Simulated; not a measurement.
# La2In4P4, r2SCAN: a self-consistent calculation at fixed positions

Program: an electronic-structure code (development build), plane waves with its own PAW datasets. The cell is a known structure type with other elements put in, at an estimated volume. It was generated, and needn't be a real material.

## Input

Lengths are in Å, energies in eV and positions fractional. Keys for the starting density, mixing and convergence are left out.

```yaml
crystal:
  lattice:
    - [2.02928, 3.514814, 0.0]
    - [-2.02928, 3.514814, 0.0]
    - [0.0, 0.0, 17.655649]
  atoms:
    - { symbol: La, position: [0.0, 0.0, 0.5] }
    - { symbol: La, position: [0.0, 0.0, 0.0] }
    - { symbol: In, position: [0.6667, 0.6666, 0.32753] }
    - { symbol: In, position: [0.3334, 0.3333, 0.82753] }
    - { symbol: In, position: [0.6667, 0.6666, 0.17247] }
    - { symbol: In, position: [0.3333, 0.3333, 0.67247] }
    - { symbol: P, position: [0.3333, 0.3334, 0.39116] }
    - { symbol: P, position: [0.6666, 0.6667, 0.89116] }
    - { symbol: P, position: [0.3333, 0.3334, 0.10884] }
    - { symbol: P, position: [0.6667, 0.6667, 0.60884] }
kpoints:
  mp_grid: { grid: [5, 5, 1], shift: [0.0, 0.0, 0.5] }
magnetization:
  spin_polarized: false
scf:
  occupations: { method: fermi_dirac }
  lower_state_search: "off"
hamiltonian:
  pseudopotentials: { kind: paw }
  xc: r2scan
basis:
  ecutwfc: 500
```

## Result

- Free energy: -38020.7315 eV per cell, -3802.0732 eV per atom (its zero depends on the PAW datasets)
- Energy extrapolated to zero smearing: -38020.6300 eV per cell
- Valence electrons: 94
- k-points at the start of the run: 9
- Spin: not polarised

Electrons near each atom are the smooth valence density's integral over a sphere (radii in Å: La 1.40, In 1.40, P 1.39). The spheres may overlap, only waves up to 11 Å⁻¹ are summed, and the values aren't ionic charges.

| Atom | Electrons |
|---|---|
| La 1 | 8.23 |
| La 2 | 8.23 |
| In 3 | 11.52 |
| In 4 | 11.52 |
| In 5 | 11.52 |
| In 6 | 11.52 |
| P 7 | 4.63 |
| P 8 | 4.63 |
| P 9 | 4.63 |
| P 10 | 4.63 |

Long-wave Fourier components of the smooth valence density, as its integral over the cell times exp(-iG·r), in electrons:

| h k l | d, Å | Re | Im |
|---|---|---|---|
| 0 0 2 | 8.828 | -4.29 | 0.00 |
| 0 0 4 | 4.414 | -12.9 | 0.00 |
| 0 1 0 | 3.515 | -12.0 | 0.00 |
| 1 0 0 | 3.515 | -12.0 | 0.00 |
| 1 1 0 | 3.515 | -12.0 | 0.00 |
| 0 1 1 | 3.447 | 20.6 | 0.01 |
| 0 1 -1 | 3.447 | -20.6 | -0.01 |
| 1 0 1 | 3.447 | 20.6 | 0.00 |
| 1 0 -1 | 3.447 | -20.6 | 0.01 |
| 1 1 1 | 3.447 | -20.6 | 0.00 |
| 1 1 -1 | 3.447 | 20.6 | 0.01 |
| 0 1 2 | 3.265 | 17.4 | 0.00 |
| 0 1 -2 | 3.265 | 17.4 | 0.00 |
| 1 0 2 | 3.265 | 17.4 | -0.01 |

This state isn't known to be the ground state.
